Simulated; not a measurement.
# Hg4Tb2, PBE: a self-consistent calculation at fixed positions

Program: an electronic-structure code (development build), plane waves with its own PAW datasets. The cell is a known structure type with other elements put in, then strained and with its atoms displaced. It was generated, and needn't be a real material.

## Input

Lengths are in Å, energies in eV and positions fractional. Keys for the starting density, mixing and convergence are left out.

```yaml
crystal:
  lattice:
    - [-0.066993, 4.667019, 4.778455]
    - [4.643225, 0.027526, 4.683936]
    - [4.623156, 4.552432, 0.047594]
  atoms:
    - { symbol: Hg, position: [0.629793, 0.617093, 0.61003] }
    - { symbol: Hg, position: [0.148119, 0.652845, 0.580365] }
    - { symbol: Hg, position: [0.61815, 0.65088, 0.112504] }
    - { symbol: Hg, position: [0.618391, 0.123953, 0.621848] }
    - { symbol: Tb, position: [0.99657, 0.997877, 0.998728] }
    - { symbol: Tb, position: [0.241621, 0.243979, 0.251047] }
kpoints:
  mp_grid: { grid: [4, 4, 4], shift: [0.5, 0.5, 0.0] }
magnetization:
  spin_polarized: false
scf:
  occupations: { method: fermi_dirac }
  lower_state_search: "off"
hamiltonian:
  pseudopotentials: { kind: paw }
  xc: pbe
basis:
  ecutwfc: 420
```

## Result

- Free energy: -75132.3226 eV per cell, -12522.0538 eV per atom (its zero depends on the PAW datasets)
- Energy extrapolated to zero smearing: -75131.3977 eV per cell
- Valence electrons: 118
- k-points at the start of the run: 32
- Spin: not polarised

Electrons near each atom are the smooth valence density's integral over a sphere (radii in Å: Hg 1.40, Tb 1.40). The spheres may overlap, only waves up to 11 Å⁻¹ are summed, and the values aren't ionic charges.

| Atom | Electrons |
|---|---|
| Hg 1 | 18.49 |
| Hg 2 | 18.49 |
| Hg 3 | 18.49 |
| Hg 4 | 18.48 |
| Tb 5 | 16.72 |
| Tb 6 | 16.72 |

Long-wave Fourier components of the smooth valence density, as its integral over the cell times exp(-iG·r), in electrons:

| h k l | d, Å | Re | Im |
|---|---|---|---|
| 1 0 0 | 5.483 | -10.2 | 6.57 |
| 1 1 1 | 5.378 | -11.4 | -6.38 |
| 0 1 0 | 5.337 | -3.98 | 11.9 |
| 0 0 1 | 5.304 | -11.8 | 4.34 |
| 1 1 0 | 4.706 | 2.77 | -1.57 |
| 0 1 1 | 4.666 | 4.98 | 0.04 |
| 1 0 1 | 4.594 | -2.13 | -0.45 |
| 2 1 1 | 3.338 | 25.1 | 5.39 |
| 1 0 -1 | 3.329 | 26.1 | 5.62 |
| 1 -1 0 | 3.304 | 24.6 | 1.05 |
| 1 2 1 | 3.297 | 24.3 | -6.56 |
| 1 1 2 | 3.244 | 24.4 | 2.68 |
| 0 1 -1 | 3.238 | 23.5 | -2.44 |
| 2 1 0 | 2.866 | 31.1 | 22.6 |

This state isn't known to be the ground state.
